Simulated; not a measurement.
# Er2Co4Si4, PBE: a self-consistent calculation at fixed positions

Program: an electronic-structure code (development build), plane waves with its own PAW datasets. The cell is strained, with displaced atoms. It was generated, and needn't be a real material.

## Input

Lengths are in Å, energies in eV and positions fractional. Keys for the starting density, mixing and convergence are left out.

```yaml
crystal:
  lattice:
    - [-1.945281, 1.965819, 4.884811]
    - [3.896077, -0.056437, 0.024733]
    - [-0.112875, 7.753705, -0.001319]
  atoms:
    - { symbol: Er, position: [0.004731, 0.93358, 0.024618] }
    - { symbol: Er, position: [0.028021, 0.010117, 0.468564] }
    - { symbol: Co, position: [0.493654, 0.249193, 0.609698] }
    - { symbol: Co, position: [0.500009, 0.319736, 0.128409] }
    - { symbol: Co, position: [0.481941, 0.705247, 0.881323] }
    - { symbol: Co, position: [0.496962, 0.759486, 0.374987] }
    - { symbol: Si, position: [0.728235, 0.407656, 0.297144] }
    - { symbol: Si, position: [0.729669, 0.376913, 0.812747] }
    - { symbol: Si, position: [0.188176, 0.565233, 0.199022] }
    - { symbol: Si, position: [0.269275, 0.69227, 0.71124] }
kpoints:
  mp_grid: { grid: [4, 5, 3], shift: [0.0, 0.0, 0.5] }
magnetization:
  spin_polarized: false
scf:
  occupations: { method: fermi_dirac }
  lower_state_search: "off"
hamiltonian:
  pseudopotentials: { kind: paw }
  xc: pbe
basis:
  ecutwfc: 420
```

## Result

- Free energy: -47224.3321 eV per cell, -4722.4332 eV per atom (its zero depends on the PAW datasets)
- Energy extrapolated to zero smearing: -47223.7393 eV per cell
- Valence electrons: 128
- k-points at the start of the run: 31
- Spin: not polarised

Electrons near each atom are the smooth valence density's integral over a sphere (radii in Å: Er 1.40, Co 1.39, Si 1.40). The spheres may overlap, only waves up to 11 Å⁻¹ are summed, and the values aren't ionic charges.

| Atom | Electrons |
|---|---|
| Er 1 | 20.23 |
| Er 2 | 20.10 |
| Co 3 | 17.12 |
| Co 4 | 17.25 |
| Co 5 | 17.25 |
| Co 6 | 17.07 |
| Si 7 | 4.37 |
| Si 8 | 3.73 |
| Si 9 | 3.98 |
| Si 10 | 4.07 |

Long-wave Fourier components of the smooth valence density, as its integral over the cell times exp(-iG·r), in electrons:

| h k l | d, Å | Re | Im |
|---|---|---|---|
| 0 0 1 | 7.208 | -0.13 | -8.98 |
| 1 0 1 | 4.994 | 2.60 | -3.71 |
| 1 0 0 | 4.897 | -23.8 | -6.21 |
| 0 1 0 | 3.635 | 17.4 | 6.53 |
| 0 0 2 | 3.604 | 28.0 | 1.85 |
| 1 0 2 | 3.604 | 25.4 | -2.63 |
| 1 -1 0 | 3.603 | 33.8 | -8.72 |
| 1 0 -1 | 3.497 | 0.56 | 6.51 |
| 1 -1 1 | 3.459 | 3.46 | -10.1 |
| 0 1 1 | 3.395 | -8.24 | 5.78 |
| 0 1 -1 | 3.114 | -9.18 | 11.7 |
| 1 -1 -1 | 3.030 | 5.32 | 4.24 |
| 1 -1 2 | 2.788 | -20.3 | -10.5 |
| 0 1 2 | 2.708 | -16.7 | 6.94 |

This state isn't known to be the ground state.
